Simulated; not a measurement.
# Sn2P2, r2SCAN: a self-consistent calculation at fixed positions

Program: an electronic-structure code (development build), plane waves with its own PAW datasets. The cell is strained, with displaced atoms. It was generated, and needn't be a real material.

## Input

Lengths are in Å, energies in eV and positions fractional. Keys for the starting density, mixing and convergence are left out.

```yaml
crystal:
  lattice:
    - [-1.848814, 1.90034, 3.027114]
    - [3.899614, 0.083482, 0.076133]
    - [2.015779, 5.85575, -3.019255]
  atoms:
    - { symbol: Sn, position: [0.978058, 0.983829, 0.009934] }
    - { symbol: Sn, position: [0.515179, 0.005808, 0.493415] }
    - { symbol: P, position: [0.153424, 0.432097, 0.288839] }
    - { symbol: P, position: [0.622927, 0.434582, 0.78317] }
kpoints:
  mp_grid: { grid: [5, 5, 3], shift: [0.5, 0.0, 0.5] }
magnetization:
  spin_polarized: false
scf:
  occupations: { method: cold, width: 0.0736 }
  lower_state_search: "off"
hamiltonian:
  pseudopotentials: { kind: paw }
  xc: r2scan
basis:
  ecutwfc: 500
```

## Result

- Free energy: -13595.5472 eV per cell, -3398.8868 eV per atom (its zero depends on the PAW datasets)
- Energy extrapolated to zero smearing: -13595.5477 eV per cell
- Valence electrons: 38
- k-points at the start of the run: 38
- Spin: not polarised

Electrons near each atom are the smooth valence density's integral over a sphere (radii in Å: Sn 1.40, P 1.39). The spheres may overlap, only waves up to 11 Å⁻¹ are summed, and the values aren't ionic charges.

| Atom | Electrons |
|---|---|
| Sn 1 | 12.14 |
| Sn 2 | 12.19 |
| P 3 | 4.47 |
| P 4 | 4.40 |

Long-wave Fourier components of the smooth valence density, as the integral over the cell of the density times exp(-iG·r), in electrons:

| h k l | d, Å | Re | Im |
|---|---|---|---|
| 0 0 1 | 6.547 | -0.14 | -1.21 |
| 1 0 0 | 3.613 | -0.40 | 1.86 |
| 0 1 1 | 3.435 | 0.04 | 0.32 |
| 0 1 0 | 3.345 | 13.6 | -1.23 |
| 1 0 1 | 3.276 | 13.6 | -1.74 |
| 0 0 2 | 3.273 | 13.5 | 1.49 |
| 1 -1 0 | 3.267 | 0.43 | 0.96 |
| 1 -1 -1 | 3.230 | 13.6 | -2.01 |
| 1 0 -1 | 3.062 | 18.5 | 3.56 |
| 0 1 2 | 2.808 | 18.3 | 0.08 |
| 1 -1 1 | 2.690 | 17.4 | -0.17 |
| 0 1 -1 | 2.667 | -0.03 | 1.81 |
| 1 -1 -2 | 2.629 | -0.15 | 2.06 |
| 1 0 2 | 2.528 | 0.27 | 0.26 |

This state isn't known to be the ground state.
